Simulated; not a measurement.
# Tl4Hf2S6, a composed functional: a self-consistent calculation at fixed positions

Program: an electronic-structure code (development build), plane waves with its own PAW datasets. The cell is a slab in vacuum. It was generated, and needn't be a real material.

## Input

Lengths are in Å, energies in eV and positions fractional. Keys for the starting density, mixing and convergence are left out.

```yaml
crystal:
  lattice:
    - [7.729016, 0.0, 0.0]
    - [-1.308122, -10.028159, 0.0]
    - [0.0, 0.0, 15.793888]
  atoms:
    - { symbol: Tl, position: [0.063538, 0.658925, 0.061438] }
    - { symbol: Tl, position: [0.939235, 0.337738, 0.177595] }
    - { symbol: Tl, position: [0.750795, 0.999642, 0.057157] }
    - { symbol: Tl, position: [0.248886, 0.994951, 0.177134] }
    - { symbol: Hf, position: [0.419831, 0.336072, 0.061069] }
    - { symbol: Hf, position: [0.592109, 0.666622, 0.17399] }
    - { symbol: S, position: [0.134584, 0.193733, 0.058712] }
    - { symbol: S, position: [0.876091, 0.808654, 0.178889] }
    - { symbol: S, position: [0.449601, 0.794783, 0.057777] }
    - { symbol: S, position: [0.549631, 0.21256, 0.17586] }
    - { symbol: S, position: [0.690137, 0.518206, 0.05963] }
    - { symbol: S, position: [0.308124, 0.488567, 0.176746] }
kpoints:
  mp_grid: { grid: [3, 2, 1], shift: [0.5, 0.0, 0.0] }
magnetization:
  spin_polarized: false
scf:
  occupations: { method: fermi_dirac }
  lower_state_search: "off"
hamiltonian:
  pseudopotentials: { kind: paw }
  xc:
    exchange: { pbe: { weight: 1.0, kappa: 1.17, mu: 0.1255 } }
    correlation: lyp
basis:
  ecutwfc: 420
```

## Result

- Free energy: -81556.1282 eV per cell, -6796.3440 eV per atom (its zero depends on the PAW datasets)
- Energy extrapolated to zero smearing: -81556.1270 eV per cell
- Valence electrons: 140
- k-points at the start of the run: 4
- Spin: not polarised

Electrons near each atom are the smooth valence density's integral over a sphere (radii in Å: Tl 1.40, Hf 1.40, S 1.32). The spheres may overlap, only waves up to 11 Å⁻¹ are summed, and the values aren't ionic charges.

| Atom | Electrons |
|---|---|
| Tl 1 | 11.16 |
| Tl 2 | 11.15 |
| Tl 3 | 11.16 |
| Tl 4 | 11.15 |
| Hf 5 | 23.85 |
| Hf 6 | 23.82 |
| S 7 | 5.26 |
| S 8 | 5.27 |
| S 9 | 5.18 |
| S 10 | 5.21 |
| S 11 | 5.31 |
| S 12 | 5.26 |

Long-wave Fourier components of the smooth valence density, as its integral over the cell times exp(-iG·r), in electrons:

| h k l | d, Å | Re | Im |
|---|---|---|---|
| 0 0 1 | 15.794 | 94.2 | -86.2 |
| 0 1 0 | 10.028 | -18.1 | 0.63 |
| 0 1 1 | 8.466 | -6.87 | 7.23 |
| 0 1 -1 | 8.466 | -17.9 | -15.6 |
| 0 0 2 | 7.897 | 8.43 | -94.5 |
| 1 0 0 | 7.664 | -26.2 | 1.01 |
| 1 0 1 | 6.895 | -15.3 | 14.1 |
| 1 0 -1 | 6.895 | -21.8 | -17.6 |
| 1 -1 0 | 6.509 | 31.2 | -1.09 |
| 0 1 2 | 6.204 | 0.61 | 0.78 |
| 0 1 -2 | 6.204 | -2.92 | -26.3 |
| 1 -1 1 | 6.018 | 22.5 | -22.0 |
| 1 -1 -1 | 6.018 | 20.1 | 16.9 |
| 1 1 0 | 5.742 | -4.74 | 0.15 |

This state isn't known to be the ground state.
